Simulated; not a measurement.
# CrSe2Li, a composed functional: a self-consistent calculation at fixed positions

Program: an electronic-structure code (development build), plane waves with its own PAW datasets. The cell is a known structure type with other elements put in, at an estimated volume. It was generated, and needn't be a real material.

## Input

Lengths are in Å, energies in eV and positions fractional. Keys for the starting density, mixing and convergence are left out.

```yaml
crystal:
  lattice:
    - [1.808598, 3.132579, 0.0]
    - [-1.808598, 3.132579, 0.0]
    - [0.0, 0.0, 6.300785]
  atoms:
    - { symbol: Cr, position: [0.0, 0.0, 0.0] }
    - { symbol: Se, position: [0.3333, 0.3334, 0.2247] }
    - { symbol: Se, position: [0.6667, 0.6666, 0.7753] }
    - { symbol: Li, position: [0.0, 0.0, 0.5] }
kpoints:
  mp_grid: { grid: [6, 6, 3], shift: [0.0, 0.0, 0.5] }
magnetization:
  spin_polarized: false
scf:
  occupations: { method: fermi_dirac }
  lower_state_search: "off"
hamiltonian:
  pseudopotentials: { kind: paw }
  xc: { exchange: { rpbe: 0.81, slater: 0.19 }, correlation: pbe }
basis:
  ecutwfc: 420
```

## Result

- Free energy: -14473.4079 eV per cell, -3618.3520 eV per atom (its zero depends on the PAW datasets)
- Energy extrapolated to zero smearing: -14473.3068 eV per cell
- Valence electrons: 49
- k-points at the start of the run: 34
- Spin: not polarised

Electrons near each atom are the smooth valence density's integral over a sphere (radii in Å: Cr 1.40, Se 1.40, Li 1.40). The spheres may overlap, only waves up to 11 Å⁻¹ are summed, and the values aren't ionic charges.

| Atom | Electrons |
|---|---|
| Cr 1 | 13.37 |
| Se 2 | 15.12 |
| Se 3 | 15.12 |
| Li 4 | 2.68 |

Long-wave Fourier components of the smooth valence density, as its integral over the cell times exp(-iG·r), in electrons:

| h k l | d, Å | Re | Im |
|---|---|---|---|
| 0 0 1 | 6.301 | 14.6 | 0.00 |
| 0 0 2 | 3.150 | -9.87 | 0.00 |
| 0 1 0 | 3.133 | 0.30 | 0.00 |
| 1 0 0 | 3.133 | 0.32 | 0.00 |
| 1 1 0 | 3.133 | 0.32 | 0.00 |
| 0 1 1 | 2.805 | -12.3 | 0.00 |
| 0 1 -1 | 2.805 | 23.3 | 0.00 |
| 1 0 1 | 2.805 | -12.3 | 0.00 |
| 1 0 -1 | 2.805 | 23.3 | 0.00 |
| 1 1 1 | 2.805 | 23.3 | 0.00 |
| 1 1 -1 | 2.805 | -12.3 | 0.00 |
| 0 1 2 | 2.221 | 12.4 | 0.00 |
| 0 1 -2 | 2.221 | 21.6 | 0.00 |
| 1 0 2 | 2.221 | 12.4 | 0.00 |

This state isn't known to be the ground state.
